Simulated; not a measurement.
# MoNa2, r2SCAN with spin-orbit coupling: a self-consistent calculation at fixed positions

Program: an electronic-structure code (development build), plane waves with its own PAW datasets. The cell is a known structure type with other elements put in, at an estimated volume. It was generated, and needn't be a real material.

## Input

Lengths are in Å, energies in eV and positions fractional. Keys for the starting density, mixing and convergence are left out.

```yaml
crystal:
  lattice:
    - [0.0, 0.0, 4.316248]
    - [3.029642, 0.0, 0.0]
    - [1.514821, 4.541156, -2.158124]
  atoms:
    - { symbol: Mo, position: [0.0, 0.0, 0.0], spin: 2, spin_axis: [0.17678, 0.06361, 0.98219] }
    - { symbol: Na, position: [0.353, 0.647, 0.706] }
    - { symbol: Na, position: [0.647, 0.353, 0.294] }
kpoints:
  mp_grid: { grid: [5, 6, 4], shift: [0.0, 0.0, 0.0] }
magnetization:
  noncollinear: true
  spin_orbit: true
scf:
  occupations: { method: fermi_dirac }
hamiltonian:
  pseudopotentials: { kind: paw_fr }
  xc: r2scan
basis:
  ecutwfc: 500
```

## Result

- Free energy: -7934.7434 eV per cell, -2644.9145 eV per atom (its zero depends on the PAW datasets)
- Energy extrapolated to zero smearing: -7934.7195 eV per cell
- Valence electrons: 32
- k-points at the start of the run: 62
- Spin: spinor wavefunctions
- Total spin moment of the cell: about (0.6, 0.2, 3.1) μB

Electrons near each atom are the smooth valence density's integral over a sphere (radii in Å: Mo 1.40, Na 1.40). The spheres may overlap, only waves up to 11 Å⁻¹ are summed, and the values aren't ionic charges. The spin moments are the program's own, under a smooth weight round each atom that overlaps its neighbours', so an atom can show some of a neighbour's spin and they needn't add up to the total.

| Atom | Electrons | Spin moment (x, y, z), μB |
|---|---|---|
| Mo 1 | 12.42 | 0.36, 0.13, 1.99 |
| Na 2 | 8.53 | 0.01, 0.00, 0.05 |
| Na 3 | 8.53 | 0.01, 0.00, 0.05 |

Long-wave Fourier components of the smooth valence density, as its integral over the cell times exp(-iG·r), in electrons:

| h k l | d, Å | Re | Im |
|---|---|---|---|
| 0 0 1 | 4.541 | 6.48 | 0.00 |
| 1 0 0 | 3.898 | 0.83 | 0.00 |
| 1 0 -1 | 3.898 | 0.84 | 0.00 |
| 0 1 0 | 2.874 | -0.59 | 0.00 |
| 0 1 1 | 2.874 | -0.59 | 0.00 |
| 1 1 0 | 2.480 | 18.2 | 0.00 |
| 1 -1 -1 | 2.480 | 18.2 | 0.00 |
| 1 0 1 | 2.478 | 17.5 | 0.00 |
| 1 0 -2 | 2.478 | 17.5 | 0.00 |
| 0 0 2 | 2.271 | -4.35 | 0.00 |
| 1 1 1 | 2.176 | 1.97 | 0.00 |
| 1 1 -1 | 2.176 | 1.97 | 0.00 |
| 1 -1 0 | 2.176 | 1.97 | 0.00 |
| 1 -1 -2 | 2.176 | 1.97 | 0.00 |

This state isn't known to be the ground state.
